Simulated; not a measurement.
# Ta4Ni2S10, a composed functional +U: a self-consistent calculation at fixed positions

Program: an electronic-structure code (development build), plane waves with its own PAW datasets. The cell is a known structure type with other elements put in, then strained and with its atoms displaced. It was generated, and needn't be a real material.

## Input

Lengths are in Å, energies in eV and positions fractional. Keys for the starting density, mixing and convergence are left out.

```yaml
crystal:
  lattice:
    - [3.205256, 0.022992, -0.007234]
    - [0.039127, 5.445206, -0.009024]
    - [-0.166461, -0.024892, 14.374174]
  atoms:
    - { symbol: Ta, position: [0.747431, 0.522483, 0.891732] }
    - { symbol: Ta, position: [0.735411, 0.52028, 0.616597] }
    - { symbol: Ta, position: [0.256521, 0.477208, 0.113741] }
    - { symbol: Ta, position: [0.269221, 0.503231, 0.386532] }
    - { symbol: Ni, position: [0.254676, 0.54022, 0.750254] }
    - { symbol: Ni, position: [0.755222, 0.476788, 0.247368] }
    - { symbol: S, position: [0.235544, 0.255015, 0.963313] }
    - { symbol: S, position: [0.258564, 0.257546, 0.541152] }
    - { symbol: S, position: [0.74929, 0.736277, 0.033536] }
    - { symbol: S, position: [0.729348, 0.740923, 0.463657] }
    - { symbol: S, position: [0.247865, 0.813006, 0.848552] }
    - { symbol: S, position: [0.233331, 0.823206, 0.645691] }
    - { symbol: S, position: [0.756522, 0.183008, 0.14555] }
    - { symbol: S, position: [0.743118, 0.178646, 0.353247] }
    - { symbol: S, position: [0.757684, 0.262715, 0.752644] }
    - { symbol: S, position: [0.224632, 0.751133, 0.250272] }
kpoints:
  mp_grid: { grid: [6, 4, 2], shift: [0.5, 0.0, 0.5] }
magnetization:
  spin_polarized: false
scf:
  occupations: { method: methfessel_paxton, width: 0.0629 }
  lower_state_search: "off"
hamiltonian:
  pseudopotentials: { kind: paw }
  xc: { exchange: { pbe: 0.19, slater: 0.81 }, correlation: lda }
  hubbard:
    projectors: all-electron-ortho-atomic
    sites: [{ species: Ni, l: d, u_eff: 6.06 }]
basis:
  ecutwfc: 420
```

## Result

- Free energy: -59363.6643 eV per cell, -3710.2290 eV per atom (its zero depends on the PAW datasets)
- Energy extrapolated to zero smearing: -59363.6647 eV per cell
- Valence electrons: 148
- k-points at the start of the run: 24
- Spin: not polarised

Electrons near each atom are the smooth valence density's integral over a sphere (radii in Å: Ta 1.40, Ni 1.38, S 1.32). The spheres may overlap, only waves up to 11 Å⁻¹ are summed, and the values aren't ionic charges.

| Atom | Electrons |
|---|---|
| Ta 1 | 11.78 |
| Ta 2 | 11.74 |
| Ta 3 | 11.74 |
| Ta 4 | 11.68 |
| Ni 5 | 19.06 |
| Ni 6 | 18.91 |
| S 7 | 5.59 |
| S 8 | 5.54 |
| S 9 | 5.63 |
| S 10 | 5.65 |
| S 11 | 5.76 |
| S 12 | 5.65 |
| S 13 | 5.67 |
| S 14 | 5.48 |
| S 15 | 5.61 |
| S 16 | 5.64 |

Eigenvalues of the Hubbard occupation matrices (for one spin):

- Ni 5 3d: 0.86 0.87 0.91 0.92 0.95
- Ni 6 3d: 0.86 0.87 0.90 0.91 0.95

Long-wave Fourier components of the smooth valence density, as the integral over the cell of the density times exp(-iG·r), in electrons:

| h k l | d, Å | Re | Im |
|---|---|---|---|
| 0 0 1 | 14.374 | 0.75 | 0.25 |
| 0 0 2 | 7.187 | -24.9 | -0.73 |
| 0 1 0 | 5.445 | -66.5 | 3.20 |
| 0 1 -1 | 5.097 | 8.06 | -1.45 |
| 0 1 1 | 5.086 | -9.78 | -1.14 |
| 0 0 3 | 4.791 | 0.47 | 0.31 |
| 0 1 -2 | 4.347 | 24.8 | -1.94 |
| 0 1 2 | 4.333 | 20.9 | -1.03 |
| 0 1 -3 | 3.603 | -0.87 | 0.91 |
| 0 0 4 | 3.593 | 2.81 | 1.72 |
| 0 1 3 | 3.591 | 0.69 | 0.68 |
| 1 0 0 | 3.205 | -1.26 | 0.08 |
| 1 0 -1 | 3.137 | -14.5 | 1.17 |
| 1 0 1 | 3.119 | 17.6 | 0.05 |

This state isn't known to be the ground state. Spin polarisation was switched off, and a magnetic state may lie much lower.
